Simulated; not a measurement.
# CuF6Ru2, LDA +U: a self-consistent calculation at fixed positions

Program: an electronic-structure code (development build), plane waves with its own PAW datasets. The cell is a known structure type with other elements put in, at an estimated volume. It was generated, and needn't be a real material.

## Input

Lengths are in Å, energies in eV and positions fractional. Keys for the starting density, mixing and convergence are left out.

```yaml
crystal:
  lattice:
    - [2.702996, 4.681724, 0.0]
    - [-2.702996, 4.681724, 0.0]
    - [0.0, 0.0, 4.225276]
  atoms:
    - { symbol: Cu, position: [0.0, 0.0, 0.0] }
    - { symbol: F, position: [0.16, 0.68, 0.198] }
    - { symbol: F, position: [0.16, 0.16, 0.198] }
    - { symbol: F, position: [0.68, 0.16, 0.198] }
    - { symbol: F, position: [0.84, 0.32, 0.802] }
    - { symbol: F, position: [0.32, 0.84, 0.802] }
    - { symbol: F, position: [0.84, 0.84, 0.802] }
    - { symbol: Ru, position: [0.3333, 0.3334, 0.692] }
    - { symbol: Ru, position: [0.6667, 0.6666, 0.308] }
kpoints:
  mp_grid: { grid: [4, 4, 4], shift: [0.0, 0.0, 0.5] }
magnetization:
  spin_polarized: true
scf:
  occupations: { method: fermi_dirac }
hamiltonian:
  pseudopotentials: { kind: paw }
  xc: lda
  hubbard:
    projectors: all-electron-ortho-atomic
    sites:
      - { species: Cu, l: d, u_eff: 4.9 }
      - { species: Ru, l: d, u_eff: 0.65 }
    double_counting: amf
basis:
  ecutwfc: 420
```

## Result

- Free energy: -22820.5895 eV per cell, -2535.6211 eV per atom (its zero depends on the PAW datasets)
- Energy extrapolated to zero smearing: -22820.4870 eV per cell
- Valence electrons: 93
- k-points at the start of the run: 20
- Spin: collinear
- Total spin moment of the cell: about 5.2 μB

Electrons near each atom are the smooth valence density's integral over a sphere (radii in Å: Cu 1.40, F 0.96, Ru 1.40). The spheres may overlap, only waves up to 11 Å⁻¹ are summed, and the values aren't ionic charges. The spin moments are the program's own, from other spheres that don't overlap.

| Atom | Electrons | Spin moment, μB |
|---|---|---|
| Cu 1 | 22.57 | -1.08 |
| F 2 | 6.74 | -0.03 |
| F 3 | 6.74 | -0.03 |
| F 4 | 6.74 | -0.03 |
| F 5 | 6.74 | -0.03 |
| F 6 | 6.74 | -0.03 |
| F 7 | 6.74 | -0.03 |
| Ru 8 | 14.21 | 2.88 |
| Ru 9 | 14.21 | 2.88 |

Long-wave Fourier components of the smooth valence density, as its integral over the cell times exp(-iG·r), in electrons:

| h k l | d, Å | Re | Im |
|---|---|---|---|
| 0 1 0 | 4.682 | 12.1 | 0.00 |
| 1 1 0 | 4.682 | 12.2 | 0.00 |
| 1 0 0 | 4.682 | 12.2 | 0.00 |
| 0 0 1 | 4.225 | 19.4 | 0.00 |
| 0 1 1 | 3.137 | 28.1 | 0.00 |
| 0 1 -1 | 3.137 | 12.6 | 0.00 |
| 1 0 1 | 3.137 | 28.1 | 0.00 |
| 1 0 -1 | 3.137 | 12.6 | 0.00 |
| 1 1 1 | 3.137 | 12.6 | 0.00 |
| 1 1 -1 | 3.137 | 28.1 | 0.00 |
| 1 2 0 | 2.703 | 20.8 | 0.00 |
| 1 -1 0 | 2.703 | 20.8 | 0.00 |
| 2 1 0 | 2.703 | 20.8 | 0.00 |
| 0 2 0 | 2.341 | -8.52 | 0.00 |

This state isn't known to be the ground state.
